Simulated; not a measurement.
# Cu4O12Li4, PBE +U: a self-consistent calculation at fixed positions

Program: an electronic-structure code (development build), plane waves with its own PAW datasets. The cell is a known structure type with other elements put in, at an estimated volume. It was generated, and needn't be a real material.

## Input

Lengths are in Å, energies in eV and positions fractional. Keys for the starting density, mixing and convergence are left out.

```yaml
crystal:
  lattice:
    - [2.55722115, 1.47641335, 4.58965333]
    - [-2.55722014, 4.42923903, 0.0]
    - [7.67166143, -1.47641335, -4.58965333]
  atoms:
    - { symbol: Cu, position: [0.00012, 0.99994, 0.99994] }
    - { symbol: Cu, position: [0.50012, 0.99994, 0.49994] }
    - { symbol: Cu, position: [0.00012, 0.49994, 0.49994] }
    - { symbol: Cu, position: [0.50012, 0.49994, 0.99994] }
    - { symbol: O, position: [0.151285, 0.28041, 0.961025] }
    - { symbol: O, position: [0.651285, 0.28041, 0.461025] }
    - { symbol: O, position: [0.454925, 0.64164, 0.264665] }
    - { symbol: O, position: [0.954925, 0.64164, 0.764665] }
    - { symbol: O, position: [0.27431, 0.88769, 0.08405] }
    - { symbol: O, position: [0.77431, 0.88769, 0.58405] }
    - { symbol: O, position: [0.454925, 0.38769, 0.764665] }
    - { symbol: O, position: [0.954925, 0.38769, 0.264665] }
    - { symbol: O, position: [0.27431, 0.78041, 0.58405] }
    - { symbol: O, position: [0.77431, 0.78041, 0.08405] }
    - { symbol: O, position: [0.151285, 0.14164, 0.461025] }
    - { symbol: O, position: [0.651285, 0.14164, 0.961025] }
    - { symbol: Li, position: [0.063, 0.7185, 0.2185] }
    - { symbol: Li, position: [0.563, 0.7185, 0.7185] }
    - { symbol: Li, position: [0.063, 0.2185, 0.7185] }
    - { symbol: Li, position: [0.563, 0.2185, 0.2185] }
kpoints:
  mp_grid: { grid: [4, 4, 3], shift: [0.5, 0.5, 0.5] }
magnetization:
  spin_polarized: true
scf:
  occupations: { method: fermi_dirac }
hamiltonian:
  pseudopotentials: { kind: paw }
  xc: pbe
  hubbard:
    projectors: all-electron-ortho-atomic
    sites: [{ species: Cu, l: d, u_eff: 4.35 }]
basis:
  ecutwfc: 420
```

## Result

- Free energy: -34101.2128 eV per cell, -1705.0606 eV per atom (its zero depends on the PAW datasets)
- Energy extrapolated to zero smearing: -34100.9475 eV per cell
- Valence electrons: 160
- k-points at the start of the run: 24
- Spin: collinear
- Total spin moment of the cell: about 8.0 μB

Electrons near each atom are the smooth valence density's integral over a sphere (radii in Å: Cu 1.40, O 0.95, Li 1.40). The spheres may overlap, only waves up to 11 Å⁻¹ are summed, and the values aren't ionic charges. The spin moments are the program's own, from other spheres that don't overlap.

| Atom | Electrons | Spin moment, μB |
|---|---|---|
| Cu 1 | 19.37 | 0.29 |
| Cu 2 | 19.37 | 0.29 |
| Cu 3 | 19.37 | 0.29 |
| Cu 4 | 19.37 | 0.29 |
| O 5 | 5.45 | 0.49 |
| O 6 | 5.45 | 0.49 |
| O 7 | 5.45 | 0.50 |
| O 8 | 5.45 | 0.50 |
| O 9 | 5.45 | 0.49 |
| O 10 | 5.45 | 0.49 |
| O 11 | 5.45 | 0.50 |
| O 12 | 5.45 | 0.50 |
| O 13 | 5.45 | 0.49 |
| O 14 | 5.45 | 0.49 |
| O 15 | 5.45 | 0.49 |
| O 16 | 5.45 | 0.49 |
| Li 17 | 3.21 | 0.00 |
| Li 18 | 3.21 | 0.00 |
| Li 19 | 3.21 | 0.00 |
| Li 20 | 3.21 | 0.00 |

Long-wave Fourier components of the smooth valence density, as its integral over the cell times exp(-iG·r), in electrons:

| h k l | d, Å | Re | Im |
|---|---|---|---|
| 1 1 -1 | 3.725 | 62.3 | 7.41 |
| 1 -1 1 | 3.725 | 62.3 | 7.41 |
| 0 0 2 | 3.725 | 62.3 | -7.41 |
| 2 0 0 | 2.718 | 52.7 | -7.01 |
| 1 1 -3 | 2.718 | 52.7 | -7.01 |
| 1 -1 -1 | 2.718 | 52.7 | -7.01 |
| 0 2 -2 | 2.557 | 38.2 | 0.00 |
| 1 1 1 | 2.557 | 38.2 | 0.00 |
| 1 -1 3 | 2.557 | 38.3 | 0.00 |
| 2 0 -2 | 2.295 | 16.9 | -22.7 |
| 1 2 -3 | 2.234 | 30.0 | 11.8 |
| 1 -2 1 | 2.234 | -30.0 | -11.8 |
| 2 1 0 | 2.234 | -30.0 | -11.8 |
| 2 -1 2 | 2.234 | 30.0 | 11.8 |

This state isn't known to be the ground state.
